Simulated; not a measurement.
# Lu4O12Ti4, PBE +U: a self-consistent calculation at fixed positions

Program: an electronic-structure code (development build), plane waves with its own PAW datasets. The cell is a known structure type with other elements put in, at an estimated volume. It was generated, and needn't be a real material.

## Input

Lengths are in Å, energies in eV and positions fractional. Keys for the starting density, mixing and convergence are left out.

```yaml
crystal:
  lattice:
    - [5.3895043, 5.3895043, 0.0]
    - [-5.3895043, 5.3895043, 0.0]
    - [2.69475266, 2.69475266, -3.81206471]
  atoms:
    - { symbol: Lu, position: [0.0, 0.75, 0.5], spin: 0.0 }
    - { symbol: Lu, position: [0.5, 0.25, 0.5], spin: 0.0 }
    - { symbol: Lu, position: [0.0, 0.25, 0.5], spin: 0.0 }
    - { symbol: Lu, position: [0.5, 0.75, 0.5], spin: 0.0 }
    - { symbol: O, position: [0.25, 0.0, 0.5], spin: 0.0 }
    - { symbol: O, position: [0.75, 0.5, 0.5], spin: 0.0 }
    - { symbol: O, position: [0.25, 0.5, 0.5], spin: 0.0 }
    - { symbol: O, position: [0.75, 0.0, 0.5], spin: 0.0 }
    - { symbol: Ti, position: [0.0, 0.0, 0.0], spin: 1.0 }
    - { symbol: Ti, position: [0.5, 0.5, 0.0], spin: 1.0 }
    - { symbol: Ti, position: [0.0, 0.5, 0.0], spin: 1.0 }
    - { symbol: Ti, position: [0.5, 0.0, 0.0], spin: 1.0 }
    - { symbol: O, position: [0.4951, 0.25, 0.0], spin: 0.0 }
    - { symbol: O, position: [0.9951, 0.75, 0.0], spin: 0.0 }
    - { symbol: O, position: [0.25, 0.9951, 0.0], spin: 0.0 }
    - { symbol: O, position: [0.75, 0.4951, 0.0], spin: 0.0 }
    - { symbol: O, position: [0.0049, 0.25, 0.0], spin: 0.0 }
    - { symbol: O, position: [0.5049, 0.75, 0.0], spin: 0.0 }
    - { symbol: O, position: [0.25, 0.5049, 0.0], spin: 0.0 }
    - { symbol: O, position: [0.75, 0.0049, 0.0], spin: 0.0 }
kpoints:
  mp_grid: { grid: [4, 3, 5], shift: [0.0, 0.5, 0.5] }
magnetization:
  spin_polarized: true
scf:
  occupations: { method: fermi_dirac }
hamiltonian:
  pseudopotentials: { kind: paw }
  xc: pbe
  hubbard:
    projectors: all-electron-ortho-atomic
    sites: [{ species: Ti, l: d, u: 4.19, j: 0.59 }]
basis:
  ecutwfc: 420
```

## Result

- Free energy: -75750.4926 eV per cell, -3787.5246 eV per atom (its zero depends on the PAW datasets)
- Energy extrapolated to zero smearing: -75750.4448 eV per cell
- Valence electrons: 220
- k-points at the start of the run: 31 (the crystal's symmetry wasn't imposed)
- Spin: collinear

Electrons near each atom are the smooth valence density's integral over a sphere (radii in Å: Lu 1.40, O 0.95, Ti 1.40). The spheres may overlap, only waves up to 11 Å⁻¹ are summed, and the values aren't ionic charges. The spin moments are the program's own, from other spheres that don't overlap.

| Atom | Electrons | Spin moment, μB |
|---|---|---|
| Lu 1 | 22.60 | 0.05 |
| Lu 2 | 22.60 | 0.05 |
| Lu 3 | 22.60 | 0.05 |
| Lu 4 | 22.60 | 0.05 |
| O 5 | 5.80 | -0.01 |
| O 6 | 5.81 | -0.01 |
| O 7 | 5.81 | -0.01 |
| O 8 | 5.80 | -0.01 |
| Ti 9 | 12.71 | 0.55 |
| Ti 10 | 12.71 | 0.55 |
| Ti 11 | 12.71 | 0.55 |
| Ti 12 | 12.71 | 0.55 |
| O 13 | 5.80 | -0.01 |
| O 14 | 5.80 | -0.01 |
| O 15 | 5.81 | -0.01 |
| O 16 | 5.80 | -0.01 |
| O 17 | 5.80 | -0.01 |
| O 18 | 5.80 | -0.01 |
| O 19 | 5.80 | -0.01 |
| O 20 | 5.81 | -0.01 |

Long-wave Fourier components of the smooth valence density, as the integral over the cell of the density times exp(-iG·r), in electrons:

| h k l | d, Å | Re | Im |
|---|---|---|---|
| 1 -1 1 | 4.401 | 0.04 | 0.00 |
| 1 1 1 | 4.401 | -0.04 | 0.00 |
| 0 0 1 | 3.812 | -22.4 | 0.00 |
| 0 2 0 | 3.811 | -22.4 | 0.00 |
| 2 0 1 | 3.811 | -22.4 | 0.00 |
| 0 1 1 | 3.409 | -0.09 | 0.00 |
| 0 1 -1 | 3.409 | -0.09 | 0.00 |
| 2 1 1 | 3.409 | 0.09 | 0.00 |
| 2 -1 1 | 3.409 | 0.09 | 0.00 |
| 1 2 0 | 3.112 | -0.10 | 0.00 |
| 1 -2 0 | 3.112 | 0.10 | 0.00 |
| 2 0 2 | 2.695 | 73.9 | 0.00 |
| 0 2 1 | 2.695 | 74.0 | 0.00 |
| 0 2 -1 | 2.695 | 74.0 | 0.00 |

This state isn't known to be the ground state.
